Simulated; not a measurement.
# Ni8Te8Sb4, r2SCAN: a self-consistent calculation at fixed positions

Program: an electronic-structure code (development build), plane waves with its own PAW datasets. The cell is a crystal's, with a point defect. It was generated, and needn't be a real material.

## Input

Lengths are in Å, energies in eV and positions fractional. Keys for the starting density, mixing and convergence are left out.

```yaml
crystal:
  lattice:
    - [6.008142, 3.425798, 0.079595]
    - [-1.973923, 3.375931, 0.036022]
    - [2.104512, 3.618193, 15.880083]
  atoms:
    - { symbol: Ni, position: [0.399743, 0.440301, 0.156677] }
    - { symbol: Ni, position: [0.920081, 0.957867, 0.166757] }
    - { symbol: Ni, position: [0.196789, 0.215961, 0.652241] }
    - { symbol: Te, position: [0.637363, 0.650173, 0.669439] }
    - { symbol: Ni, position: [0.305986, 0.359984, 0.331558] }
    - { symbol: Ni, position: [0.816094, 0.740404, 0.333569] }
    - { symbol: Ni, position: [0.093212, 0.074208, 0.833105] }
    - { symbol: Ni, position: [0.567214, 0.604031, 0.819653] }
    - { symbol: Sb, position: [0.078753, 0.389972, 0.241789] }
    - { symbol: Sb, position: [0.506065, 0.909049, 0.252818] }
    - { symbol: Sb, position: [0.50726, 0.169588, 0.748683] }
    - { symbol: Sb, position: [0.004233, 0.601908, 0.741045] }
    - { symbol: Te, position: [0.359193, 0.766098, 0.611703] }
    - { symbol: Te, position: [0.878352, 0.196588, 0.592248] }
    - { symbol: Te, position: [0.286813, 0.980959, 0.091101] }
    - { symbol: Te, position: [0.79017, 0.468582, 0.075629] }
    - { symbol: Te, position: [0.205587, 0.543346, 0.901521] }
    - { symbol: Te, position: [0.70445, 0.145175, 0.905232] }
    - { symbol: Te, position: [0.138359, 0.800526, 0.412814] }
    - { symbol: Ni, position: [0.593463, 0.344459, 0.419426] }
kpoints:
  mp_grid: { grid: [3, 5, 2], shift: [0.0, 0.5, 0.0] }
magnetization:
  spin_polarized: false
scf:
  occupations: { method: fermi_dirac }
  lower_state_search: "off"
hamiltonian:
  pseudopotentials: { kind: paw }
  xc: r2scan
basis:
  ecutwfc: 500
```

## Result

- Free energy: -128705.0797 eV per cell, -6435.2540 eV per atom (its zero depends on the PAW datasets)
- Energy extrapolated to zero smearing: -128704.8464 eV per cell
- Valence electrons: 332
- k-points at the start of the run: 16
- Spin: not polarised

Electrons near each atom are the smooth valence density's integral over a sphere (radii in Å: Ni 1.38, Te 1.40, Sb 1.40). The spheres may overlap, only waves up to 11 Å⁻¹ are summed, and the values aren't ionic charges.

| Atom | Electrons |
|---|---|
| Ni 1 | 18.08 |
| Ni 2 | 17.62 |
| Ni 3 | 18.30 |
| Te 4 | 15.12 |
| Ni 5 | 18.04 |
| Ni 6 | 17.44 |
| Ni 7 | 17.85 |
| Ni 8 | 18.31 |
| Sb 9 | 13.28 |
| Sb 10 | 13.11 |
| Sb 11 | 13.92 |
| Sb 12 | 13.27 |
| Te 13 | 14.70 |
| Te 14 | 14.28 |
| Te 15 | 14.21 |
| Te 16 | 14.04 |
| Te 17 | 14.18 |
| Te 18 | 14.07 |
| Te 19 | 14.10 |
| Ni 20 | 17.10 |

Long-wave Fourier components of the smooth valence density, as its integral over the cell times exp(-iG·r), in electrons:

| h k l | d, Å | Re | Im |
|---|---|---|---|
| 0 0 1 | 15.817 | -1.95 | 2.64 |
| 0 0 2 | 7.909 | -71.5 | -2.16 |
| 1 0 1 | 6.788 | 1.90 | -1.30 |
| 1 0 0 | 6.722 | -7.77 | -18.1 |
| 1 0 2 | 5.845 | -2.95 | 6.66 |
| 1 0 -1 | 5.721 | 6.12 | 5.90 |
| 0 0 3 | 5.272 | 0.56 | -8.83 |
| 1 0 3 | 4.723 | 5.21 | 12.4 |
| 1 0 -2 | 4.614 | 11.4 | 14.2 |
| 0 0 4 | 3.954 | -77.9 | -0.39 |
| 0 1 1 | 3.889 | 10.8 | 0.82 |
| 0 1 0 | 3.872 | -18.5 | -13.5 |
| 1 0 4 | 3.824 | 2.73 | 12.9 |
| 1 0 -3 | 3.743 | -11.8 | -14.0 |

This state isn't known to be the ground state.
